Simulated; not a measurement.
# Cr2Se2Ga2, a composed functional: a self-consistent calculation at fixed positions

Program: an electronic-structure code (development build), plane waves with its own PAW datasets. The cell is a known structure type with other elements put in, at an estimated volume. It was generated, and needn't be a real material.

## Input

Lengths are in Å, energies in eV and positions fractional. Keys for the starting density, mixing and convergence are left out.

```yaml
crystal:
  lattice:
    - [3.638474, 0.0, 0.0]
    - [0.0, 3.638474, 0.0]
    - [0.0, 0.0, 8.120296]
  atoms:
    - { symbol: Cr, position: [0.0, 0.5, 0.263], spin: 3.0 }
    - { symbol: Cr, position: [0.5, 0.0, 0.737], spin: -3.0 }
    - { symbol: Se, position: [0.0, 0.5, 0.62] }
    - { symbol: Se, position: [0.5, 0.0, 0.38] }
    - { symbol: Ga, position: [0.0, 0.0, 0.0] }
    - { symbol: Ga, position: [0.5, 0.5, 0.0] }
kpoints:
  mp_grid: { grid: [5, 5, 3], shift: [0, 0, 0] }
magnetization:
  spin_polarized: true
scf:
  occupations: { method: fermi_dirac }
hamiltonian:
  pseudopotentials: { kind: paw }
  xc: { exchange: pbesol, correlation: pbesol, exx: { coeff: 0.379 } }
basis:
  ecutwfc: 420
```

## Result

- Free energy: -25136.1998 eV per cell, -4189.3666 eV per atom (its zero depends on the PAW datasets)
- Energy extrapolated to zero smearing: -25136.1935 eV per cell
- Valence electrons: 86
- k-points at the start of the run: 12
- Spin: collinear
- Total spin moment of the cell: about 0.2 μB

Electrons near each atom are the smooth valence density's integral over a sphere (radii in Å: Cr 1.40, Se 1.40, Ga 1.40). The spheres may overlap, only waves up to 11 Å⁻¹ are summed, and the values aren't ionic charges. The spin moments are the program's own, from other spheres that don't overlap.

| Atom | Electrons | Spin moment, μB |
|---|---|---|
| Cr 1 | 12.95 | 3.65 |
| Cr 2 | 12.96 | -3.63 |
| Se 3 | 14.99 | 0.23 |
| Se 4 | 14.99 | -0.16 |
| Ga 5 | 12.15 | 0.02 |
| Ga 6 | 12.15 | 0.02 |

Long-wave Fourier components of the smooth valence density, as its integral over the cell times exp(-iG·r), in electrons:

| h k l | d, Å | Re | Im |
|---|---|---|---|
| 0 0 1 | 8.120 | 0.33 | 0.00 |
| 0 0 2 | 4.060 | 0.80 | 0.00 |
| 0 1 1 | 3.320 | 0.00 | 3.97 |
| 0 1 -1 | 3.320 | 0.00 | -3.97 |
| 1 0 1 | 3.320 | 0.00 | -3.97 |
| 1 0 -1 | 3.320 | 0.00 | 3.97 |
| 0 1 2 | 2.710 | 0.00 | 17.5 |
| 0 1 -2 | 2.710 | 0.00 | -17.5 |
| 1 0 2 | 2.710 | 0.00 | -17.5 |
| 1 0 -2 | 2.710 | 0.00 | 17.5 |
| 0 0 3 | 2.707 | 34.3 | 0.00 |
| 1 1 0 | 2.573 | -19.8 | 0.00 |
| 1 -1 0 | 2.573 | -19.8 | 0.00 |
| 1 1 1 | 2.453 | 30.9 | 0.00 |

This state isn't known to be the ground state.
